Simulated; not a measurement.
# CrMgF3, a composed functional: a self-consistent calculation at fixed positions

Program: an electronic-structure code (development build), plane waves with its own PAW datasets. The cell is a known structure type with other elements put in, then strained and with its atoms displaced. It was generated, and needn't be a real material.

## Input

Lengths are in Å, energies in eV and positions fractional. Keys for the starting density, mixing and convergence are left out.

```yaml
crystal:
  lattice:
    - [3.539307, -0.006723, -0.074355]
    - [-0.006723, 3.604652, -0.059539]
    - [-0.074355, -0.059539, 3.545452]
  atoms:
    - { symbol: Cr, position: [0.493845, 0.507217, 0.492535], spin: 3.0 }
    - { symbol: Mg, position: [0.005098, 0.99729, 0.000889] }
    - { symbol: F, position: [0.500879, 0.010414, 0.002834] }
    - { symbol: F, position: [0.005091, 0.500721, 0.009237] }
    - { symbol: F, position: [0.990271, 0.998324, 0.501872] }
kpoints:
  mp_grid: { grid: [5, 5, 5], shift: [0, 0, 0] }
magnetization:
  spin_polarized: true
scf:
  occupations: { method: fermi_dirac }
hamiltonian:
  pseudopotentials: { kind: paw }
  xc:
    exchange: pbe
    correlation: pbe
    exx: { coeff: 0.412, omega: 0.166 }
basis:
  ecutwfc: 420
```

## Result

- Free energy: -7728.7157 eV per cell, -1545.7431 eV per atom (its zero depends on the PAW datasets)
- Energy extrapolated to zero smearing: -7728.7157 eV per cell
- Valence electrons: 45
- k-points at the start of the run: 63
- Spin: collinear
- Total spin moment of the cell: about 5.0 μB

Electrons near each atom are the smooth valence density's integral over a sphere (radii in Å: Cr 1.40, Mg 1.40, F 0.96). The spheres may overlap, only waves up to 11 Å⁻¹ are summed, and the values aren't ionic charges. The spin moments are the program's own, from other spheres that don't overlap.

| Atom | Electrons | Spin moment, μB |
|---|---|---|
| Cr 1 | 13.04 | 4.19 |
| Mg 2 | 12.55 | 0.00 |
| F 3 | 6.92 | 0.03 |
| F 4 | 6.91 | 0.03 |
| F 5 | 6.92 | 0.03 |

Long-wave Fourier components of the smooth valence density, as its integral over the cell times exp(-iG·r), in electrons:

| h k l | d, Å | Re | Im |
|---|---|---|---|
| 0 1 0 | 3.603 | 3.06 | 0.31 |
| 0 0 1 | 3.542 | 3.06 | -0.92 |
| 1 0 0 | 3.537 | 3.05 | -0.45 |
| 0 1 -1 | 2.569 | 10.3 | -1.28 |
| 1 0 -1 | 2.557 | 10.3 | -0.55 |
| 1 -1 0 | 2.530 | 10.2 | 0.49 |
| 1 1 0 | 2.518 | 10.2 | 0.74 |
| 0 1 1 | 2.485 | 10.1 | -0.01 |
| 1 0 1 | 2.452 | 9.98 | -0.09 |
| 1 1 -1 | 2.106 | -14.2 | 0.12 |
| 1 -1 -1 | 2.065 | -13.9 | -1.24 |
| 1 -1 1 | 2.052 | -13.7 | -1.24 |
| 1 1 1 | 2.002 | -13.3 | 0.10 |
| 0 2 0 | 1.802 | 22.2 | -0.80 |

This state isn't known to be the ground state.
